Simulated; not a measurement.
# Na4Cl8Ag2, a composed functional: a self-consistent calculation at fixed positions

Program: an electronic-structure code (development build), plane waves with its own PAW datasets. The cell is a known structure type with other elements put in, at an estimated volume, with no exact symmetry. It was generated, and needn't be a real material.

## Input

Lengths are in Å, energies in eV and positions fractional. Keys for the starting density, mixing and convergence are left out.

```yaml
crystal:
  lattice:
    - [4.09346289, 0.01635492, 0.03949188]
    - [0.04810488, 11.44726254, 0.04837329]
    - [-0.24132464, 0.02778571, 7.02126621]
  atoms:
    - { symbol: Na, position: [0.517554, 0.171118, 0.39697] }
    - { symbol: Na, position: [0.475134, 0.681538, 0.121487] }
    - { symbol: Na, position: [0.496789, 0.826528, 0.602977] }
    - { symbol: Na, position: [0.533273, 0.30826, 0.897837] }
    - { symbol: Cl, position: [0.023737, 0.18856, 0.125241] }
    - { symbol: Cl, position: [0.961297, 0.686646, 0.382921] }
    - { symbol: Cl, position: [0.971469, 0.799604, 0.869091] }
    - { symbol: Cl, position: [0.969433, 0.312637, 0.597691] }
    - { symbol: Ag, position: [0.018659, 0.998851, 0.986512] }
    - { symbol: Ag, position: [0.012297, 0.503261, 0.493976] }
    - { symbol: Cl, position: [0.471698, 0.952442, 0.252842] }
    - { symbol: Cl, position: [0.589414, 0.433978, 0.250737] }
    - { symbol: Cl, position: [0.548403, 0.050966, 0.768083] }
    - { symbol: Cl, position: [0.452671, 0.538636, 0.74435] }
kpoints:
  mp_grid: { grid: [5, 2, 3], shift: [0.5, 0.5, 0.0] }
magnetization:
  spin_polarized: false
scf:
  occupations: { method: fermi_dirac, width: 0.0194 }
  lower_state_search: "off"
hamiltonian:
  pseudopotentials: { kind: paw }
  xc:
    exchange: { pbe: { weight: 1.0, kappa: 0.777, mu: 0.2622 } }
    correlation: lyp
basis:
  ecutwfc: 420
```

## Result

- Free energy: -29938.2917 eV per cell, -2138.4494 eV per atom (its zero depends on the PAW datasets)
- Energy extrapolated to zero smearing: -29938.2829 eV per cell
- Valence electrons: 130
- k-points at the start of the run: 15
- Spin: not polarised

Electrons near each atom are the smooth valence density's integral over a sphere (radii in Å: Na 1.40, Cl 1.28, Ag 1.40). The spheres may overlap, only waves up to 11 Å⁻¹ are summed, and the values aren't ionic charges.

| Atom | Electrons |
|---|---|
| Na 1 | 8.24 |
| Na 2 | 8.20 |
| Na 3 | 8.23 |
| Na 4 | 8.21 |
| Cl 5 | 6.25 |
| Cl 6 | 6.31 |
| Cl 7 | 6.23 |
| Cl 8 | 6.27 |
| Ag 9 | 18.00 |
| Ag 10 | 18.15 |
| Cl 11 | 6.20 |
| Cl 12 | 6.18 |
| Cl 13 | 6.22 |
| Cl 14 | 6.18 |

Long-wave Fourier components of the smooth valence density, as its integral over the cell times exp(-iG·r), in electrons:

| h k l | d, Å | Re | Im |
|---|---|---|---|
| 0 1 0 | 11.447 | 0.98 | -0.73 |
| 0 0 1 | 7.023 | -1.32 | -0.44 |
| 0 1 1 | 6.008 | 29.5 | 1.24 |
| 0 1 -1 | 5.964 | 30.4 | -3.01 |
| 0 2 0 | 5.723 | 14.8 | -0.57 |
| 0 2 1 | 4.455 | -12.5 | 1.20 |
| 0 2 -1 | 4.419 | 10.7 | -1.63 |
| 1 0 0 | 4.092 | 1.32 | 2.19 |
| 1 1 0 | 3.864 | 1.34 | -0.47 |
| 1 -1 0 | 3.843 | -6.00 | -2.57 |
| 0 3 0 | 3.816 | 0.26 | -0.11 |
| 1 0 -1 | 3.575 | 0.03 | -2.58 |
| 0 0 2 | 3.511 | 18.0 | 4.21 |
| 1 0 1 | 3.498 | -0.49 | -1.10 |

This state isn't known to be the ground state.
